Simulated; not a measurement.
# Ni5P, r2SCANh: a self-consistent calculation at fixed positions

Program: an electronic-structure code (development build), plane waves with its own PAW datasets. The cell is a known structure type with other elements put in, then strained and with its atoms displaced. It was generated, and needn't be a real material.

## Input

Lengths are in Å, energies in eV and positions fractional. Keys for the starting density, mixing and convergence are left out.

```yaml
crystal:
  lattice:
    - [-0.030134, 3.286971, 3.225934]
    - [3.3349, 0.030212, 3.165589]
    - [3.423467, 3.315193, -0.058356]
  atoms:
    - { symbol: Ni, position: [0.250767, 0.241729, 0.262019] }
    - { symbol: P, position: [0.005345, 0.988326, 0.005791] }
    - { symbol: Ni, position: [0.640207, 0.637975, 0.609312] }
    - { symbol: Ni, position: [0.146114, 0.619008, 0.625355] }
    - { symbol: Ni, position: [0.628963, 0.620047, 0.139416] }
    - { symbol: Ni, position: [0.624916, 0.147067, 0.616946] }
kpoints:
  mp_grid: { grid: [3, 3, 3], shift: [0, 0, 0] }
magnetization:
  spin_polarized: false
scf:
  occupations: { method: gaussian, width: 0.0344 }
hamiltonian:
  pseudopotentials: { kind: paw }
  xc: r2scanh
basis:
  ecutwfc: 500
```

## Result

The hybrid ran on the mesh above. Its free energy and density were then corrected to a 5×5×5 mesh, by adding the change that an r2SCAN run showed between the two meshes.

- Free energy: -29976.3072 eV per cell, -4996.0512 eV per atom (its zero depends on the PAW datasets)
- Valence electrons: 95
- k-points at the start of the run: 14
- Spin: not polarised

Electrons near each atom are the smooth valence density's integral over a sphere (radii in Å: Ni 1.38, P 1.39). The spheres may overlap, only waves up to 11 Å⁻¹ are summed, and the values aren't ionic charges.

| Atom | Electrons |
|---|---|
| Ni 1 | 17.45 |
| P 2 | 4.23 |
| Ni 3 | 17.99 |
| Ni 4 | 18.00 |
| Ni 5 | 17.99 |
| Ni 6 | 18.06 |

Long-wave Fourier components of the smooth valence density, as its integral over the cell times exp(-iG·r), in electrons:

| h k l | d, Å | Re | Im |
|---|---|---|---|
| 0 0 1 | 3.876 | -22.4 | 3.63 |
| 1 0 0 | 3.834 | -19.0 | 6.04 |
| 1 1 1 | 3.786 | -20.2 | -4.08 |
| 0 1 0 | 3.742 | -19.3 | 5.10 |
| 0 1 1 | 3.392 | -9.38 | 0.35 |
| 1 0 1 | 3.286 | -7.82 | 0.80 |
| 1 1 0 | 3.223 | -11.2 | -0.57 |
| 1 1 2 | 2.381 | 12.8 | -1.06 |
| 1 0 -1 | 2.380 | 12.7 | -1.29 |
| 1 -1 0 | 2.340 | 12.8 | -1.22 |
| 2 1 1 | 2.302 | 12.8 | 1.99 |
| 0 1 -1 | 2.300 | 12.4 | 0.72 |
| 1 2 1 | 2.296 | 12.8 | 3.49 |
| 0 1 2 | 2.061 | 16.2 | 26.1 |

This state isn't known to be the ground state.
